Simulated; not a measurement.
# Zr4As8, a composed functional: a self-consistent calculation at fixed positions

Program: an electronic-structure code (development build), plane waves with its own PAW datasets. The cell is strained, with displaced atoms. It was generated, and needn't be a real material.

## Input

Lengths are in Å, energies in eV and positions fractional. Keys for the starting density, mixing and convergence are left out.

```yaml
crystal:
  lattice:
    - [6.696358, -0.071215, -0.029152]
    - [-0.094524, 8.894362, -0.03121]
    - [-0.015813, -0.012754, 3.536394]
  atoms:
    - { symbol: Zr, position: [0.218938, 0.835107, 0.228103] }
    - { symbol: Zr, position: [0.778603, 0.161922, 0.776212] }
    - { symbol: Zr, position: [0.735927, 0.64451, 0.253162] }
    - { symbol: Zr, position: [0.28483, 0.341496, 0.741385] }
    - { symbol: As, position: [0.045256, 0.152064, 0.244707] }
    - { symbol: As, position: [0.908917, 0.842733, 0.741032] }
    - { symbol: As, position: [0.584326, 0.347331, 0.201423] }
    - { symbol: As, position: [0.424957, 0.646408, 0.666888] }
    - { symbol: As, position: [0.124931, 0.520661, 0.247067] }
    - { symbol: As, position: [0.85781, 0.457053, 0.77203] }
    - { symbol: As, position: [0.62479, 0.947141, 0.278897] }
    - { symbol: As, position: [0.369497, 0.034252, 0.760712] }
kpoints:
  mp_grid: { grid: [3, 2, 5], shift: [0.5, 0.0, 0.0] }
magnetization:
  spin_polarized: false
scf:
  occupations: { method: fermi_dirac, width: 0.0348 }
  lower_state_search: "off"
hamiltonian:
  pseudopotentials: { kind: paw }
  xc: { exchange: b88, correlation: pbe }
basis:
  ecutwfc: 420
```

## Result

- Free energy: -55734.5773 eV per cell, -4644.5481 eV per atom (its zero depends on the PAW datasets)
- Energy extrapolated to zero smearing: -55734.5767 eV per cell
- Valence electrons: 168
- k-points at the start of the run: 16
- Spin: not polarised

Electrons near each atom are the smooth valence density's integral over a sphere (radii in Å: Zr 1.40, As 1.40). The spheres may overlap, only waves up to 11 Å⁻¹ are summed, and the values aren't ionic charges.

| Atom | Electrons |
|---|---|
| Zr 1 | 10.19 |
| Zr 2 | 10.38 |
| Zr 3 | 10.38 |
| Zr 4 | 10.25 |
| As 5 | 14.36 |
| As 6 | 14.32 |
| As 7 | 14.43 |
| As 8 | 14.31 |
| As 9 | 14.39 |
| As 10 | 14.49 |
| As 11 | 14.27 |
| As 12 | 14.29 |

Long-wave Fourier components of the smooth valence density, as its integral over the cell times exp(-iG·r), in electrons:

| h k l | d, Å | Re | Im |
|---|---|---|---|
| 0 1 0 | 8.893 | -2.57 | -0.87 |
| 1 0 0 | 6.695 | 0.57 | 5.14 |
| 1 -1 0 | 5.404 | -4.94 | 1.71 |
| 1 1 0 | 5.295 | -3.31 | -2.30 |
| 0 2 0 | 4.446 | 13.3 | 4.27 |
| 1 -2 0 | 3.741 | 6.09 | -0.17 |
| 1 2 0 | 3.668 | -8.93 | -3.88 |
| 0 0 1 | 3.536 | -0.36 | -0.95 |
| 2 0 0 | 3.348 | -2.96 | 4.59 |
| 0 1 -1 | 3.294 | 1.55 | -10.2 |
| 0 1 1 | 3.278 | -1.90 | -7.37 |
| 2 -1 0 | 3.155 | 13.1 | 4.34 |
| 1 0 -1 | 3.139 | 3.87 | 5.40 |
| 1 0 1 | 3.115 | 4.25 | 0.70 |

This state isn't known to be the ground state.
